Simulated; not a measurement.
# CaMnO2, LDA: a self-consistent calculation at fixed positions

Program: an electronic-structure code (development build), plane waves with its own PAW datasets. The cell is a known structure type with other elements put in, at an estimated volume. It was generated, and needn't be a real material.

## Input

Lengths are in Å, energies in eV and positions fractional. Keys for the starting density, mixing and convergence are left out.

```yaml
crystal:
  lattice:
    - [3.85218532, 0.0, 0.0]
    - [0.0, 3.85218532, 0.0]
    - [0.0, 0.0, 3.17407397]
  atoms:
    - { symbol: Ca, position: [0.5, 0.5, 0.5] }
    - { symbol: Mn, position: [0.0, 0.0, 0.0], spin: 4.5, spin_axis: [1.0, 0.0, 0.0] }
    - { symbol: O, position: [0.0, 0.5, 0.0] }
    - { symbol: O, position: [0.5, 0.0, 0.0] }
kpoints:
  mp_grid: { grid: [5, 5, 6], shift: [0.5, 0.5, 0.5] }
magnetization:
  noncollinear: true
  spin_orbit: false
  spin_spiral: { q: [0.5, 0.0, 0.0] }
scf:
  occupations: { method: fermi_dirac, width: 0.0454 }
hamiltonian:
  pseudopotentials: { kind: paw }
  xc: lda
basis:
  ecutwfc: 420
```

## Result

- Free energy: -6728.3072 eV per cell, -1682.0768 eV per atom (its zero depends on the PAW datasets)
- Energy extrapolated to zero smearing: -6728.3041 eV per cell
- Valence electrons: 37
- k-points at the start of the run: 27
- Spin: spinor wavefunctions

Electrons near each atom are the smooth valence density's integral over a sphere (radii in Å: Ca 1.40, Mn 1.40, O 0.95). The spheres may overlap, only waves up to 11 Å⁻¹ are summed, and the values aren't ionic charges. The spin moments are the program's own, under a smooth weight round each atom that overlaps its neighbours', so an atom can show some of a neighbour's spin and they needn't add up to the total. Each is in the spiral's frame at its atom.

| Atom | Electrons | Spin moment (x, y, z), μB |
|---|---|---|
| Ca 1 | 8.62 | 0.00, 0.00, 0.00 |
| Mn 2 | 15.20 | 2.77, 0.00, 0.00 |
| O 3 | 5.70 | 0.38, 0.00, 0.00 |
| O 4 | 5.70 | 0.00, 0.00, 0.00 |

Long-wave Fourier components of the smooth valence density, as its integral over the cell times exp(-iG·r), in electrons:

| h k l | d, Å | Re | Im |
|---|---|---|---|
| 0 1 0 | 3.852 | 4.97 | 0.00 |
| 1 0 0 | 3.852 | 5.01 | 0.00 |
| 0 0 1 | 3.174 | 13.9 | 0.00 |
| 1 1 0 | 2.724 | 6.56 | 0.00 |
| 1 -1 0 | 2.724 | 6.56 | 0.00 |
| 0 1 1 | 2.450 | 13.5 | 0.00 |
| 0 1 -1 | 2.450 | 13.5 | 0.00 |
| 1 0 1 | 2.450 | 13.6 | 0.00 |
| 1 0 -1 | 2.450 | 13.6 | 0.00 |
| 1 1 1 | 2.067 | -2.30 | 0.00 |
| 1 1 -1 | 2.067 | -2.30 | 0.00 |
| 1 -1 1 | 2.067 | -2.30 | 0.00 |
| 1 -1 -1 | 2.067 | -2.30 | 0.00 |
| 0 2 0 | 1.926 | 16.3 | 0.00 |

This state isn't known to be the ground state.
